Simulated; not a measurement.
# TeO2K2, r2SCAN: a self-consistent calculation at fixed positions

Program: an electronic-structure code (development build), plane waves with its own PAW datasets. The cell is a known structure type with other elements put in, at an estimated volume, with no exact symmetry. It was generated, and needn't be a real material.

## Input

Lengths are in Å, energies in eV and positions fractional. Keys for the starting density, mixing and convergence are left out.

```yaml
crystal:
  lattice:
    - [-0.15981169, 4.10963131, 0.00714978]
    - [4.12115747, -0.15981169, -0.00147954]
    - [1.98301269, 1.96359896, -6.46499142]
  atoms:
    - { symbol: Te, position: [0.972008, 0.095122, 0.979228] }
    - { symbol: O, position: [0.230591, 0.722085, 0.466397] }
    - { symbol: O, position: [0.739143, 0.253885, 0.481383] }
    - { symbol: K, position: [0.380672, 0.316631, 0.282839] }
    - { symbol: K, position: [0.709604, 0.669909, 0.680903] }
kpoints:
  mp_grid: { grid: [5, 5, 3], shift: [0.0, 0.0, 0.5] }
magnetization:
  spin_polarized: false
scf:
  occupations: { method: fermi_dirac, width: 0.1144 }
  lower_state_search: "off"
hamiltonian:
  pseudopotentials: { kind: paw }
  xc: r2scan
basis:
  ecutwfc: 500
```

## Result

- Free energy: -11210.6414 eV per cell, -2242.1283 eV per atom (its zero depends on the PAW datasets)
- Energy extrapolated to zero smearing: -11210.4579 eV per cell
- Valence electrons: 46
- k-points at the start of the run: 38
- Spin: not polarised

Electrons near each atom are the smooth valence density's integral over a sphere (radii in Å: Te 1.40, O 0.95, K 1.40). The spheres may overlap, only waves up to 11 Å⁻¹ are summed, and the values aren't ionic charges.

| Atom | Electrons |
|---|---|
| Te 1 | 13.89 |
| O 2 | 5.37 |
| O 3 | 5.36 |
| K 4 | 8.07 |
| K 5 | 8.05 |

Long-wave Fourier components of the smooth valence density, as its integral over the cell times exp(-iG·r), in electrons:

| h k l | d, Å | Re | Im |
|---|---|---|---|
| 0 0 1 | 6.468 | -2.33 | -0.62 |
| 0 1 1 | 3.919 | 2.85 | -6.12 |
| 0 1 0 | 3.918 | 2.80 | -6.70 |
| 1 0 0 | 3.913 | 5.30 | 3.78 |
| 1 0 1 | 3.905 | 2.05 | 4.57 |
| 0 0 2 | 3.234 | 9.86 | 3.58 |
| 1 -1 0 | 3.023 | 7.46 | 3.11 |
| 0 1 2 | 2.977 | 15.8 | -1.35 |
| 1 0 -1 | 2.977 | 18.5 | -3.36 |
| 0 1 -1 | 2.975 | 17.3 | -6.96 |
| 1 0 2 | 2.966 | 18.6 | 3.86 |
| 1 1 1 | 2.797 | 9.49 | -6.40 |
| 1 -1 -1 | 2.742 | 12.9 | 4.89 |
| 1 -1 1 | 2.736 | 9.86 | 8.96 |

This state isn't known to be the ground state.
